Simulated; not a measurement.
# Y6Sb2Ni, r2SCAN: a self-consistent calculation at fixed positions

Program: an electronic-structure code (development build), plane waves with its own PAW datasets. The cell is a known structure type with other elements put in, then strained and with its atoms displaced. It was generated, and needn't be a real material.

## Input

Lengths are in Å, energies in eV and positions fractional. Keys for the starting density, mixing and convergence are left out.

```yaml
crystal:
  lattice:
    - [4.185301, 6.927729, 0.176112]
    - [-4.074451, 6.86373, 0.238637]
    - [-0.032445, 0.124257, 4.262711]
  atoms:
    - { symbol: "Y", position: [0.240202, 0.736274, 0.982892] }
    - { symbol: "Y", position: [0.734853, 0.044271, 0.025116] }
    - { symbol: "Y", position: [0.016997, 0.213497, 0.993176] }
    - { symbol: Sb, position: [0.361061, 0.318054, 0.032351] }
    - { symbol: Sb, position: [0.679705, 0.64939, 0.006262] }
    - { symbol: "Y", position: [0.541643, 0.38004, 0.483411] }
    - { symbol: "Y", position: [0.40535, 0.010246, 0.39987] }
    - { symbol: "Y", position: [0.017127, 0.588057, 0.546144] }
    - { symbol: Ni, position: [0.990355, 0.967544, 0.466262] }
kpoints:
  mp_grid: { grid: [3, 3, 4], shift: [0.0, 0.5, 0.0] }
magnetization:
  spin_polarized: false
scf:
  occupations: { method: fermi_dirac, width: 0.0241 }
  lower_state_search: "off"
hamiltonian:
  pseudopotentials: { kind: paw }
  xc: r2scan
basis:
  ecutwfc: 500
```

## Result

- Free energy: -42004.8728 eV per cell, -4667.2081 eV per atom (its zero depends on the PAW datasets)
- Energy extrapolated to zero smearing: -42004.8639 eV per cell
- Valence electrons: 114
- k-points at the start of the run: 19
- Spin: not polarised

Electrons near each atom are the smooth valence density's integral over a sphere (radii in Å: Y 1.40, Sb 1.40, Ni 1.38). The spheres may overlap, only waves up to 11 Å⁻¹ are summed, and the values aren't ionic charges.

| Atom | Electrons |
|---|---|
| Y 1 | 8.89 |
| Y 2 | 9.04 |
| Y 3 | 8.87 |
| Sb 4 | 13.61 |
| Sb 5 | 13.19 |
| Y 6 | 9.04 |
| Y 7 | 8.92 |
| Y 8 | 8.81 |
| Ni 9 | 17.56 |

Long-wave Fourier components of the smooth valence density, as its integral over the cell times exp(-iG·r), in electrons:

| h k l | d, Å | Re | Im |
|---|---|---|---|
| 1 0 0 | 7.135 | 4.14 | -1.95 |
| 0 1 0 | 7.032 | 8.16 | -2.37 |
| 1 1 0 | 6.886 | 9.24 | 11.5 |
| 0 0 1 | 4.257 | 8.62 | -9.10 |
| 1 -1 0 | 4.129 | 21.5 | -7.34 |
| 2 1 0 | 4.041 | 22.1 | -2.19 |
| 1 2 0 | 3.985 | 24.5 | 3.01 |
| 1 1 1 | 3.721 | -10.7 | -7.43 |
| 0 1 1 | 3.714 | -16.2 | -11.8 |
| 1 0 1 | 3.683 | -16.1 | 6.32 |
| 1 0 -1 | 3.628 | -13.9 | -2.47 |
| 0 1 -1 | 3.573 | -9.57 | 3.74 |
| 2 0 0 | 3.567 | 13.8 | 1.97 |
| 1 1 -1 | 3.528 | -12.3 | -6.76 |

This state isn't known to be the ground state.
